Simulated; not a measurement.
# Ag3Bi3S6, a composed functional: a self-consistent calculation at fixed positions

Program: an electronic-structure code (development build), plane waves with its own PAW datasets. The cell is disordered. It was generated, and needn't be a real material.

## Input

Lengths are in Å, energies in eV and positions fractional. Keys for the starting density, mixing and convergence are left out.

```yaml
crystal:
  lattice:
    - [7.361849, 0.376077, -0.203231]
    - [-0.133888, 5.987474, 1.071543]
    - [-0.268376, -0.701891, 6.577841]
  atoms:
    - { symbol: Ag, position: [0.197409, 0.112557, 0.857631] }
    - { symbol: Ag, position: [0.288223, 0.153424, 0.402106] }
    - { symbol: Ag, position: [0.957281, 0.501768, 0.276348] }
    - { symbol: Bi, position: [0.73367, 0.260646, 0.859806] }
    - { symbol: Bi, position: [0.338382, 0.609327, 0.95382] }
    - { symbol: Bi, position: [0.62838, 0.666962, 0.546386] }
    - { symbol: S, position: [0.235726, 0.69471, 0.522365] }
    - { symbol: S, position: [0.594069, 0.348637, 0.238649] }
    - { symbol: S, position: [0.866835, 0.035887, 0.535807] }
    - { symbol: S, position: [0.657315, 0.825998, 0.125648] }
    - { symbol: S, position: [0.90583, 0.770837, 0.86769] }
    - { symbol: S, position: [0.964754, 0.027164, 0.176743] }
kpoints:
  mp_grid: { grid: [3, 3, 3], shift: [0.5, 0.5, 0.0] }
magnetization:
  spin_polarized: false
scf:
  occupations: { method: methfessel_paxton, width: 0.0868 }
  lower_state_search: "off"
hamiltonian:
  pseudopotentials: { kind: paw }
  xc:
    exchange: { pbe: { weight: 1.0, kappa: 0.488, mu: 0.2692 } }
    correlation: lda
basis:
  ecutwfc: 420
```

## Result

- Free energy: -66196.2128 eV per cell, -5516.3511 eV per atom (its zero depends on the PAW datasets)
- Energy extrapolated to zero smearing: -66196.2116 eV per cell
- Valence electrons: 138
- k-points at the start of the run: 14
- Spin: not polarised

Electrons near each atom are the smooth valence density's integral over a sphere (radii in Å: Ag 1.40, Bi 1.40, S 1.32). The spheres may overlap, only waves up to 11 Å⁻¹ are summed, and the values aren't ionic charges.

| Atom | Electrons |
|---|---|
| Ag 1 | 17.88 |
| Ag 2 | 17.83 |
| Ag 3 | 17.85 |
| Bi 4 | 12.68 |
| Bi 5 | 12.67 |
| Bi 6 | 12.70 |
| S 7 | 5.13 |
| S 8 | 5.21 |
| S 9 | 5.14 |
| S 10 | 5.15 |
| S 11 | 5.13 |
| S 12 | 5.15 |

Long-wave Fourier components of the smooth valence density, as the integral over the cell of the density times exp(-iG·r), in electrons:

| h k l | d, Å | Re | Im |
|---|---|---|---|
| 1 0 0 | 7.351 | 7.25 | -7.74 |
| 0 0 1 | 6.585 | 1.57 | -4.03 |
| 0 1 0 | 6.066 | -3.02 | -10.6 |
| 1 0 -1 | 5.099 | 1.18 | 7.60 |
| 1 1 0 | 4.746 | -7.84 | -21.7 |
| 1 0 1 | 4.731 | 6.70 | -10.0 |
| 0 1 1 | 4.634 | -0.30 | 10.1 |
| 1 -1 0 | 4.614 | 14.1 | -9.84 |
| 0 1 -1 | 4.307 | 0.68 | -16.6 |
| 1 -1 -1 | 3.976 | -2.38 | -2.68 |
| 1 1 1 | 3.867 | 23.4 | 30.1 |
| 1 1 -1 | 3.834 | 16.3 | -15.7 |
| 2 0 0 | 3.676 | -25.0 | 3.20 |
| 1 -1 1 | 3.608 | -13.2 | 17.7 |

This state isn't known to be the ground state.
